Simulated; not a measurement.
# YSn2Ge2, a composed functional: a self-consistent calculation at fixed positions

Program: an electronic-structure code (development build), plane waves with its own PAW datasets. The cell is a known structure type with other elements put in, then strained and with its atoms displaced. It was generated, and needn't be a real material.

## Input

Lengths are in Å, energies in eV and positions fractional. Keys for the starting density, mixing and convergence are left out.

```yaml
crystal:
  lattice:
    - [4.374611, -0.029084, 0.088057]
    - [-2.212493, 3.781582, 0.030578]
    - [0.151335, 0.148054, 7.637047]
  atoms:
    - { symbol: "Y", position: [0.92172, 0.961592, 0.996038] }
    - { symbol: Sn, position: [0.372493, 0.670936, 0.629753] }
    - { symbol: Sn, position: [0.662529, 0.343155, 0.370246] }
    - { symbol: Ge, position: [0.367388, 0.680054, 0.259037] }
    - { symbol: Ge, position: [0.66586, 0.323618, 0.758619] }
kpoints:
  mp_grid: { grid: [5, 5, 3], shift: [0.0, 0.0, 0.5] }
magnetization:
  spin_polarized: false
scf:
  occupations: { method: fermi_dirac, width: 0.0183 }
  lower_state_search: "off"
hamiltonian:
  pseudopotentials: { kind: paw }
  xc: { exchange: r2scan, correlation: pbe }
basis:
  ecutwfc: 500
```

## Result

- Free energy: -24540.1548 eV per cell, -4908.0310 eV per atom (its zero depends on the PAW datasets)
- Energy extrapolated to zero smearing: -24540.1537 eV per cell
- Valence electrons: 67
- k-points at the start of the run: 38
- Spin: not polarised

Electrons near each atom are the smooth valence density's integral over a sphere (radii in Å: Y 1.40, Sn 1.40, Ge 1.40). The spheres may overlap, only waves up to 11 Å⁻¹ are summed, and the values aren't ionic charges.

| Atom | Electrons |
|---|---|
| Y 1 | 8.72 |
| Sn 2 | 12.29 |
| Sn 3 | 12.34 |
| Ge 4 | 13.13 |
| Ge 5 | 13.07 |

Long-wave Fourier components of the smooth valence density, as its integral over the cell times exp(-iG·r), in electrons:

| h k l | d, Å | Re | Im |
|---|---|---|---|
| 0 0 1 | 7.628 | -7.85 | 0.24 |
| 0 0 2 | 3.814 | -16.3 | 2.77 |
| 1 -1 0 | 3.805 | -11.0 | 3.06 |
| 0 1 0 | 3.765 | -13.2 | 2.11 |
| 1 0 0 | 3.757 | -18.9 | 5.74 |
| 1 0 1 | 3.446 | 6.48 | 3.71 |
| 0 1 1 | 3.430 | 19.6 | 0.55 |
| 1 -1 1 | 3.425 | 16.2 | -0.58 |
| 1 -1 -1 | 3.384 | 3.94 | 0.95 |
| 0 1 -1 | 3.324 | 4.38 | -0.31 |
| 1 0 -1 | 3.300 | 18.8 | 2.07 |
| 1 0 2 | 2.752 | 3.35 | 1.34 |
| 0 1 2 | 2.734 | 25.6 | -0.26 |
| 1 -1 2 | 2.714 | 26.8 | -1.33 |

This state isn't known to be the ground state.
